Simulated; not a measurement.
# Ge2Zn2P4, HSE06: a self-consistent calculation at fixed positions

Program: an electronic-structure code (development build), plane waves with its own PAW datasets. The cell is strained, with displaced atoms. It was generated, and needn't be a real material.

## Input

Lengths are in Å, energies in eV and positions fractional. Keys for the starting density, mixing and convergence are left out.

```yaml
crystal:
  lattice:
    - [0.003126, 5.617123, -0.027578]
    - [5.607855, 0.003126, 0.038751]
    - [2.767307, 2.837299, -5.632603]
  atoms:
    - { symbol: Ge, position: [0.507693, 0.480572, 0.013862] }
    - { symbol: Ge, position: [0.185561, 0.673949, 0.546342] }
    - { symbol: Zn, position: [0.984141, 0.033385, 0.013046] }
    - { symbol: Zn, position: [0.777577, 0.240077, 0.527951] }
    - { symbol: P, position: [0.384145, 0.321823, 0.721035] }
    - { symbol: P, position: [0.614857, 0.114685, 0.230049] }
    - { symbol: P, position: [0.896003, 0.82846, 0.747672] }
    - { symbol: P, position: [0.152006, 0.61898, 0.231211] }
kpoints:
  mp_grid: { grid: [2, 2, 2], shift: [0, 0, 0] }
magnetization:
  spin_polarized: false
scf:
  occupations: { method: fermi_dirac }
hamiltonian:
  pseudopotentials: { kind: paw }
  xc: hse06
basis:
  ecutwfc: 420
```

## Result

The hybrid ran on the mesh above. Its free energy and density were then corrected to a 4×4×3 mesh, by adding the change that a PBE run showed between the two meshes.

- Free energy: -18253.5897 eV per cell, -2281.6987 eV per atom (its zero depends on the PAW datasets)
- Valence electrons: 72
- k-points at the start of the run: 8
- Spin: not polarised

Electrons near each atom are the smooth valence density's integral over a sphere (radii in Å: Ge 1.40, Zn 1.40, P 1.39). The spheres may overlap, only waves up to 11 Å⁻¹ are summed, and the values aren't ionic charges.

| Atom | Electrons |
|---|---|
| Ge 1 | 12.99 |
| Ge 2 | 13.08 |
| Zn 3 | 11.42 |
| Zn 4 | 11.29 |
| P 5 | 4.53 |
| P 6 | 4.57 |
| P 7 | 4.75 |
| P 8 | 4.56 |

Long-wave Fourier components of the smooth valence density, as its integral over the cell times exp(-iG·r), in electrons:

| h k l | d, Å | Re | Im |
|---|---|---|---|
| 0 0 1 | 5.638 | 0.80 | 3.34 |
| 0 1 0 | 5.048 | -6.28 | -3.37 |
| 1 0 1 | 5.047 | -6.28 | 5.04 |
| 1 0 0 | 5.008 | 4.37 | 0.12 |
| 0 1 1 | 4.994 | 1.69 | -4.21 |
| 1 1 1 | 3.971 | 2.30 | -6.43 |
| 1 -1 0 | 3.966 | -0.74 | 2.39 |
| 1 -1 1 | 3.269 | 37.0 | 0.69 |
| 1 1 0 | 3.251 | 32.9 | 14.8 |
| 1 1 2 | 3.242 | 38.4 | -12.0 |
| 1 -1 -1 | 3.219 | 33.5 | -3.70 |
| 0 1 -1 | 3.142 | 4.00 | -1.64 |
| 1 0 2 | 3.138 | 1.40 | 0.41 |
| 1 0 -1 | 3.110 | -7.19 | -0.18 |

This state isn't known to be the ground state.
